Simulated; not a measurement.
# Zr4Ga6, a composed functional: a self-consistent calculation at fixed positions

Program: an electronic-structure code (development build), plane waves with its own PAW datasets. The cell matches entry 1522711 of the Crystallography Open Database, at 1.013 times its volume per atom.

## Input

Lengths are in Å, energies in eV and positions fractional. Keys for the starting density, mixing and convergence are left out.

```yaml
crystal:
  lattice:
    - [0.0, 6.90646445, 2.76007525]
    - [4.74188661, 0.0, 2.76007525]
    - [4.74188661, 6.90646445, 0.0]
  atoms:
    - { symbol: Zr, position: [0.875, 0.125, 0.233] }
    - { symbol: Zr, position: [0.125, 0.875, 0.767] }
    - { symbol: Zr, position: [0.483, 0.017, 0.125] }
    - { symbol: Zr, position: [0.017, 0.483, 0.375] }
    - { symbol: Ga, position: [0.52, 0.52, 0.48] }
    - { symbol: Ga, position: [0.77, 0.77, 0.73] }
    - { symbol: Ga, position: [0.433, 0.567, 0.807] }
    - { symbol: Ga, position: [0.567, 0.433, 0.193] }
    - { symbol: Ga, position: [0.057, 0.443, 0.683] }
    - { symbol: Ga, position: [0.443, 0.057, 0.817] }
kpoints:
  mp_grid: { grid: [4, 4, 4], shift: [0.0, 0.0, 0.0] }
magnetization:
  spin_polarized: false
scf:
  occupations: { method: fermi_dirac }
  lower_state_search: "off"
hamiltonian:
  pseudopotentials: { kind: paw }
  xc: { exchange: { b88: 0.62, rpw86: 0.38 }, correlation: vwn5 }
basis:
  ecutwfc: 420
```

## Result

- Free energy: -40025.0168 eV per cell, -4002.5017 eV per atom (its zero depends on the PAW datasets)
- Energy extrapolated to zero smearing: -40024.9153 eV per cell
- Valence electrons: 126
- k-points at the start of the run: 18
- Spin: not polarised

Electrons near each atom are the smooth valence density's integral over a sphere (radii in Å: Zr 1.40, Ga 1.40). The spheres may overlap, only waves up to 11 Å⁻¹ are summed, and the values aren't ionic charges.

| Atom | Electrons |
|---|---|
| Zr 1 | 10.02 |
| Zr 2 | 10.02 |
| Zr 3 | 10.02 |
| Zr 4 | 10.02 |
| Ga 5 | 12.42 |
| Ga 6 | 12.42 |
| Ga 7 | 12.48 |
| Ga 8 | 12.48 |
| Ga 9 | 12.48 |
| Ga 10 | 12.48 |

Long-wave Fourier components of the smooth valence density, as its integral over the cell times exp(-iG·r), in electrons:

| h k l | d, Å | Re | Im |
|---|---|---|---|
| 0 0 1 | 4.509 | -2.69 | 17.2 |
| 0 1 0 | 4.509 | -17.2 | 2.69 |
| 1 0 0 | 4.509 | -17.2 | 2.69 |
| 1 1 1 | 4.509 | -2.69 | -17.2 |
| 1 1 2 | 3.909 | 3.71 | 0.00 |
| 1 -1 0 | 3.909 | 3.71 | 0.00 |
| 2 0 2 | 3.453 | -13.5 | 0.00 |
| 1 0 2 | 3.313 | 2.94 | -6.63 |
| 1 -1 1 | 3.313 | -6.63 | -2.94 |
| 2 0 1 | 3.313 | -6.63 | 2.94 |
| 2 1 2 | 3.313 | 2.94 | 6.63 |
| 2 1 3 | 2.792 | -19.5 | 0.00 |
| 2 -1 1 | 2.792 | 19.5 | 0.00 |
| 0 1 2 | 2.691 | -8.86 | -3.73 |

This state isn't known to be the ground state.
